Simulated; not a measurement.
# Ni2O7S2, r2SCAN +U: a self-consistent calculation at fixed positions

Program: an electronic-structure code (development build), plane waves with its own PAW datasets. The cell is a crystal's, with a point defect. It was generated, and needn't be a real material.

## Input

Lengths are in Å, energies in eV and positions fractional. Keys for the starting density, mixing and convergence are left out.

```yaml
crystal:
  lattice:
    - [2.506104, 3.789554, 0.013999]
    - [2.529878, -3.805182, 0.00125]
    - [-0.018749, -0.010304, -6.11175]
  atoms:
    - { symbol: Ni, position: [0.993359, 0.979113, 0.01057] }
    - { symbol: Ni, position: [0.021864, 0.021651, 0.491129] }
    - { symbol: O, position: [0.75313, 0.233236, 0.470617] }
    - { symbol: O, position: [0.746823, 0.264966, 0.005168] }
    - { symbol: O, position: [0.268699, 0.763381, 0.503201] }
    - { symbol: S, position: [0.341342, 0.6623, 0.732173] }
    - { symbol: S, position: [0.638916, 0.340522, 0.238072] }
    - { symbol: O, position: [0.734665, 0.781762, 0.765356] }
    - { symbol: O, position: [0.264526, 0.236822, 0.250339] }
    - { symbol: O, position: [0.798411, 0.70803, 0.276751] }
    - { symbol: O, position: [0.235668, 0.275336, 0.738673] }
kpoints:
  mp_grid: { grid: [4, 4, 3], shift: [0.0, 0.5, 0.0] }
magnetization:
  spin_polarized: false
scf:
  occupations: { method: fermi_dirac }
  lower_state_search: "off"
hamiltonian:
  pseudopotentials: { kind: paw }
  xc: r2scan
  hubbard:
    projectors: all-electron-ortho-atomic
    sites: [{ species: Ni, l: d, u_eff: 6.97 }]
total_charge: -2
basis:
  ecutwfc: 500
```

## Result

- Free energy: -17447.8182 eV per cell, -1586.1653 eV per atom (its zero depends on the PAW datasets)
- Energy extrapolated to zero smearing: -17447.7459 eV per cell
- Valence electrons: 92
- k-points at the start of the run: 24
- Spin: not polarised

Electrons near each atom are the smooth valence density's integral over a sphere (radii in Å: Ni 1.38, O 0.95, S 1.32). The spheres may overlap, only waves up to 11 Å⁻¹ are summed, and the values aren't ionic charges.

| Atom | Electrons |
|---|---|
| Ni 1 | 18.22 |
| Ni 2 | 18.94 |
| O 3 | 5.85 |
| O 4 | 5.83 |
| O 5 | 5.94 |
| S 6 | 7.31 |
| S 7 | 8.32 |
| O 8 | 5.85 |
| O 9 | 5.96 |
| O 10 | 5.97 |
| O 11 | 5.87 |

Eigenvalues of the Hubbard occupation matrices (for one spin):

- Ni 1 3d: 0.60 0.96 0.98 0.98 0.99
- Ni 2 3d: 0.44 0.96 0.98 0.99 0.99

Long-wave Fourier components of the smooth valence density, as its integral over the cell times exp(-iG·r), in electrons:

| h k l | d, Å | Re | Im |
|---|---|---|---|
| 0 0 1 | 6.112 | -6.44 | -2.93 |
| 0 1 0 | 4.209 | 26.6 | -5.22 |
| 1 0 0 | 4.185 | 26.9 | 3.19 |
| 1 -1 0 | 3.797 | 31.3 | -2.18 |
| 0 1 -1 | 3.472 | 5.33 | -0.60 |
| 1 0 -1 | 3.464 | -5.14 | 10.4 |
| 0 1 1 | 3.461 | -6.98 | -2.15 |
| 1 0 1 | 3.442 | 5.74 | 5.27 |
| 1 -1 -1 | 3.230 | 14.5 | -1.75 |
| 1 -1 1 | 3.220 | -6.43 | -3.24 |
| 0 0 2 | 3.056 | 18.4 | 1.87 |
| 1 1 0 | 2.518 | 23.5 | -0.83 |
| 0 1 -2 | 2.477 | 27.7 | -3.31 |
| 1 0 -2 | 2.476 | 28.6 | 2.70 |

This state isn't known to be the ground state.
